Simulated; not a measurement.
# NaBr6P, a composed functional: a self-consistent calculation at fixed positions

Program: an electronic-structure code (development build), plane waves with its own PAW datasets. The cell is a known structure type with other elements put in, then strained and with its atoms displaced. It was generated, and needn't be a real material.

## Input

Lengths are in Å, energies in eV and positions fractional. Keys for the starting density, mixing and convergence are left out.

```yaml
crystal:
  lattice:
    - [0.004802, 4.973473, 5.10929]
    - [4.85227, -0.017689, 5.131781]
    - [4.852093, 4.995786, -0.017512]
  atoms:
    - { symbol: Na, position: [0.50156, 0.52842, 0.483055] }
    - { symbol: Br, position: [0.815506, 0.198114, 0.178692] }
    - { symbol: Br, position: [0.185781, 0.823064, 0.165898] }
    - { symbol: Br, position: [0.186721, 0.794687, 0.808668] }
    - { symbol: Br, position: [0.826485, 0.176263, 0.803525] }
    - { symbol: Br, position: [0.223115, 0.192324, 0.797886] }
    - { symbol: Br, position: [0.797576, 0.812033, 0.207033] }
    - { symbol: P, position: [0.998663, 0.006432, 0.00839] }
kpoints:
  mp_grid: { grid: [2, 2, 2], shift: [0, 0, 0] }
magnetization:
  spin_polarized: false
scf:
  occupations: { method: fermi_dirac }
hamiltonian:
  pseudopotentials: { kind: paw }
  xc:
    exchange: pbe
    correlation: pbe
    exx: { coeff: 0.456, omega: 0.289 }
total_charge: -1
basis:
  ecutwfc: 420
```

## Result

The hybrid ran on the mesh above. Its free energy and density were then corrected to a 3×3×3 mesh, by adding the change that a PBE run showed between the two meshes.

- Free energy: -18944.0448 eV per cell, -2368.0056 eV per atom (its zero depends on the PAW datasets)
- Valence electrons: 57
- k-points at the start of the run: 8
- Spin: not polarised

Electrons near each atom are the smooth valence density's integral over a sphere (radii in Å: Na 1.40, Br 1.40, P 1.39). The spheres may overlap, only waves up to 11 Å⁻¹ are summed, and the values aren't ionic charges.

| Atom | Electrons |
|---|---|
| Na 1 | 8.22 |
| Br 2 | 7.04 |
| Br 3 | 7.15 |
| Br 4 | 6.75 |
| Br 5 | 6.86 |
| Br 6 | 6.53 |
| Br 7 | 6.66 |
| P 8 | 8.95 |

Long-wave Fourier components of the smooth valence density, as its integral over the cell times exp(-iG·r), in electrons:

| h k l | d, Å | Re | Im |
|---|---|---|---|
| 0 1 0 | 5.773 | 8.15 | 1.29 |
| 0 0 1 | 5.773 | 7.87 | -0.28 |
| 1 1 1 | 5.747 | 7.00 | 0.58 |
| 1 0 0 | 5.740 | 7.34 | -0.34 |
| 1 1 0 | 5.129 | 23.1 | -1.08 |
| 1 0 1 | 4.993 | 24.8 | -0.30 |
| 0 1 1 | 4.850 | 23.2 | -0.70 |
| 0 1 -1 | 3.592 | 5.79 | -1.62 |
| 2 1 1 | 3.564 | 5.43 | 0.42 |
| 1 2 1 | 3.526 | 4.59 | -1.55 |
| 1 0 -1 | 3.522 | 4.91 | -1.05 |
| 1 1 2 | 3.481 | 6.08 | -2.20 |
| 1 -1 0 | 3.477 | 6.14 | 1.26 |
| 1 2 0 | 3.076 | -5.45 | 2.68 |

This state isn't known to be the ground state.
